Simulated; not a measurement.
# Au4Ba2Sb8, PBE: a self-consistent calculation at fixed positions

Program: an electronic-structure code (development build), plane waves with its own PAW datasets. The cell is a known structure type with other elements put in, at an estimated volume. It was generated, and needn't be a real material.

## Input

Lengths are in Å, energies in eV and positions fractional. Keys for the starting density, mixing and convergence are left out.

```yaml
crystal:
  lattice:
    - [-3.544335, 4.822331, 0.0]
    - [3.544335, 0.0, 11.879893]
    - [3.544335, 4.822331, 0.0]
  atoms:
    - { symbol: Au, position: [0.28814, 0.57628, 0.96186] }
    - { symbol: Au, position: [0.96186, 0.92372, 0.28814] }
    - { symbol: Au, position: [0.71186, 0.42372, 0.03814] }
    - { symbol: Au, position: [0.03814, 0.07628, 0.71186] }
    - { symbol: Ba, position: [0.125, 0.25, 0.125] }
    - { symbol: Ba, position: [0.875, 0.75, 0.875] }
    - { symbol: Sb, position: [0.11932, 0.59446, 0.39906] }
    - { symbol: Sb, position: [0.47514, 0.59446, 0.50648] }
    - { symbol: Sb, position: [0.50648, 0.90554, 0.47514] }
    - { symbol: Sb, position: [0.39906, 0.90554, 0.11932] }
    - { symbol: Sb, position: [0.88068, 0.40554, 0.60094] }
    - { symbol: Sb, position: [0.52486, 0.40554, 0.49352] }
    - { symbol: Sb, position: [0.49352, 0.09446, 0.52486] }
    - { symbol: Sb, position: [0.60094, 0.09446, 0.88068] }
kpoints:
  mp_grid: { grid: [3, 2, 3], shift: [0.0, 0.0, 0.0] }
magnetization:
  spin_polarized: false
scf:
  occupations: { method: gaussian, width: 0.1525 }
  lower_state_search: "off"
hamiltonian:
  pseudopotentials: { kind: paw }
  xc: pbe
basis:
  ecutwfc: 420
```

## Result

- Free energy: -116367.9858 eV per cell, -8311.9990 eV per atom (its zero depends on the PAW datasets)
- Energy extrapolated to zero smearing: -116367.9744 eV per cell
- Valence electrons: 216
- k-points at the start of the run: 8
- Spin: not polarised

Electrons near each atom are the smooth valence density's integral over a sphere (radii in Å: Au 1.40, Ba 1.40, Sb 1.40). The spheres may overlap, only waves up to 11 Å⁻¹ are summed, and the values aren't ionic charges.

| Atom | Electrons |
|---|---|
| Au 1 | 17.92 |
| Au 2 | 17.92 |
| Au 3 | 17.92 |
| Au 4 | 17.92 |
| Ba 5 | 7.29 |
| Ba 6 | 7.29 |
| Sb 7 | 13.61 |
| Sb 8 | 13.61 |
| Sb 9 | 13.61 |
| Sb 10 | 13.61 |
| Sb 11 | 13.61 |
| Sb 12 | 13.61 |
| Sb 13 | 13.61 |
| Sb 14 | 13.61 |

Long-wave Fourier components of the smooth valence density, as its integral over the cell times exp(-iG·r), in electrons:

| h k l | d, Å | Re | Im |
|---|---|---|---|
| 0 2 0 | 5.940 | 62.2 | 0.00 |
| 0 0 1 | 5.554 | -18.1 | 0.00 |
| 0 1 1 | 5.554 | 18.1 | 0.00 |
| 1 0 0 | 5.554 | -18.1 | 0.00 |
| 1 -1 0 | 5.554 | -18.1 | 0.00 |
| 0 1 -1 | 4.633 | -23.1 | 0.00 |
| 0 2 1 | 4.633 | 23.1 | 0.00 |
| 1 1 0 | 4.633 | 23.1 | 0.00 |
| 1 -2 0 | 4.633 | 23.1 | 0.00 |
| 1 1 1 | 4.468 | 10.7 | 0.00 |
| 1 -1 1 | 4.468 | -10.7 | 0.00 |
| 0 2 -1 | 3.653 | -43.0 | 0.00 |
| 0 3 1 | 3.653 | 43.0 | 0.00 |
| 1 2 0 | 3.653 | -43.0 | 0.00 |

This state isn't known to be the ground state.
